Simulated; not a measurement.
# Cr2Si4, a composed functional: a self-consistent calculation at fixed positions

Program: an electronic-structure code (development build), plane waves with its own PAW datasets. The cell is a known structure type with other elements put in, at an estimated volume. It was generated, and needn't be a real material.

## Input

Lengths are in Å, energies in eV and positions fractional. Keys for the starting density, mixing and convergence are left out.

```yaml
crystal:
  lattice:
    - [3.5444934, 0.0, 0.0]
    - [1.77224719, -6.96035727, 0.0]
    - [0.0, 0.0, -3.49685239]
  atoms:
    - { symbol: Cr, position: [0.106, 0.788, 0.75], spin: 3.0 }
    - { symbol: Cr, position: [0.894, 0.212, 0.25], spin: -3.0 }
    - { symbol: Si, position: [0.75, 0.5, 0.75] }
    - { symbol: Si, position: [0.25, 0.5, 0.25] }
    - { symbol: Si, position: [0.355, 0.29, 0.75] }
    - { symbol: Si, position: [0.645, 0.71, 0.25] }
kpoints:
  mp_grid: { grid: [5, 3, 5], shift: [0, 0, 0] }
magnetization:
  spin_polarized: true
scf:
  occupations: { method: gaussian, width: 0.1216 }
hamiltonian:
  pseudopotentials: { kind: paw }
  xc:
    exchange: pbe
    correlation: pbe
    exx: { coeff: 0.241, omega: 0.326 }
basis:
  ecutwfc: 420
```

## Result

- Free energy: -9293.2764 eV per cell, -1548.8794 eV per atom (its zero depends on the PAW datasets)
- Energy extrapolated to zero smearing: -9293.2613 eV per cell
- Valence electrons: 44
- k-points at the start of the run: 24
- Spin: collinear
- Total spin moment of the cell: about 0.0 μB

Electrons near each atom are the smooth valence density's integral over a sphere (radii in Å: Cr 1.40, Si 1.40). The spheres may overlap, only waves up to 11 Å⁻¹ are summed, and the values aren't ionic charges. The spin moments are the program's own, from other spheres that don't overlap.

| Atom | Electrons | Spin moment, μB |
|---|---|---|
| Cr 1 | 13.37 | 3.45 |
| Cr 2 | 13.37 | -3.45 |
| Si 3 | 4.42 | 0.00 |
| Si 4 | 4.42 | 0.00 |
| Si 5 | 4.13 | 0.09 |
| Si 6 | 4.13 | -0.09 |

Long-wave Fourier components of the smooth valence density, as the integral over the cell of the density times exp(-iG·r), in electrons:

| h k l | d, Å | Re | Im |
|---|---|---|---|
| 0 1 0 | 6.960 | -1.85 | 0.00 |
| 0 2 0 | 3.480 | -17.9 | 0.00 |
| 1 0 0 | 3.435 | 14.1 | 0.00 |
| 1 1 0 | 3.435 | 14.1 | 0.00 |
| 0 1 1 | 3.125 | -16.4 | 0.00 |
| 0 1 -1 | 3.125 | 16.4 | 0.00 |
| 1 2 0 | 2.817 | -5.90 | 0.00 |
| 1 -1 0 | 2.817 | -5.90 | 0.00 |
| 0 2 1 | 2.467 | -7.97 | 0.00 |
| 0 2 -1 | 2.467 | 7.97 | 0.00 |
| 1 0 1 | 2.450 | 9.85 | 0.00 |
| 1 0 -1 | 2.450 | -9.85 | 0.00 |
| 1 1 1 | 2.450 | -9.85 | 0.00 |
| 1 1 -1 | 2.450 | 9.85 | 0.00 |

This state isn't known to be the ground state.
